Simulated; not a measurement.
# Y4N3, a composed functional: a self-consistent calculation at fixed positions

Program: an electronic-structure code (development build), plane waves with its own PAW datasets. The cell is a known structure type with other elements put in, then strained and with its atoms displaced. It was generated, and needn't be a real material.

## Input

Lengths are in Å, energies in eV and positions fractional. Keys for the starting density, mixing and convergence are left out.

```yaml
crystal:
  lattice:
    - [5.417358, 0.033585, 0.099804]
    - [0.033585, 5.273257, -0.045125]
    - [0.099804, -0.045125, 5.064635]
  atoms:
    - { symbol: "Y", position: [0.993108, 0.989217, 0.989839] }
    - { symbol: "Y", position: [0.000284, 0.484295, 0.477367] }
    - { symbol: "Y", position: [0.492193, 0.021118, 0.494812] }
    - { symbol: "Y", position: [0.472441, 0.510096, 0.008724] }
    - { symbol: "N", position: [0.484339, 0.008036, 0.0183] }
    - { symbol: "N", position: [0.991551, 0.460302, 0.005227] }
    - { symbol: "N", position: [0.01305, 0.986655, 0.495712] }
kpoints:
  mp_grid: { grid: [2, 2, 3], shift: [0, 0, 0] }
magnetization:
  spin_polarized: false
scf:
  occupations: { method: fermi_dirac }
hamiltonian:
  pseudopotentials: { kind: paw }
  xc:
    exchange: pbe
    correlation: pbe
    exx: { coeff: 0.391, omega: 0.304 }
basis:
  ecutwfc: 420
```

## Result

The hybrid ran on the mesh above. Its free energy and density were then corrected to a 4×4×4 mesh, by adding the change that a PBE run showed between the two meshes.

- Free energy: -16569.1973 eV per cell, -2367.0282 eV per atom (its zero depends on the PAW datasets)
- Valence electrons: 59
- k-points at the start of the run: 8
- Spin: not polarised

Electrons near each atom are the smooth valence density's integral over a sphere (radii in Å: Y 1.40, N 1.02). The spheres may overlap, only waves up to 11 Å⁻¹ are summed, and the values aren't ionic charges.

| Atom | Electrons |
|---|---|
| Y 1 | 8.71 |
| Y 2 | 8.75 |
| Y 3 | 8.73 |
| Y 4 | 8.68 |
| N 5 | 4.69 |
| N 6 | 4.70 |
| N 7 | 4.68 |

Long-wave Fourier components of the smooth valence density, as its integral over the cell times exp(-iG·r), in electrons:

| h k l | d, Å | Re | Im |
|---|---|---|---|
| 1 0 0 | 5.414 | 4.76 | -2.11 |
| 0 1 0 | 5.272 | 4.65 | -1.84 |
| 0 0 1 | 5.061 | 4.50 | -2.15 |
| 1 1 0 | 3.802 | -3.89 | -0.08 |
| 1 0 1 | 3.770 | -3.96 | -0.06 |
| 1 -1 0 | 3.753 | -3.98 | 0.35 |
| 0 1 -1 | 3.684 | -3.68 | -0.27 |
| 1 0 -1 | 3.629 | -3.56 | -0.60 |
| 0 1 1 | 3.619 | -3.97 | 1.70 |
| 1 -1 1 | 3.073 | 10.3 | 3.75 |
| 1 1 1 | 3.061 | 10.3 | 1.40 |
| 1 1 -1 | 3.020 | 10.4 | -1.42 |
| 1 -1 -1 | 2.959 | 9.77 | 0.87 |
| 2 0 0 | 2.707 | 27.7 | 2.83 |

This state isn't known to be the ground state.
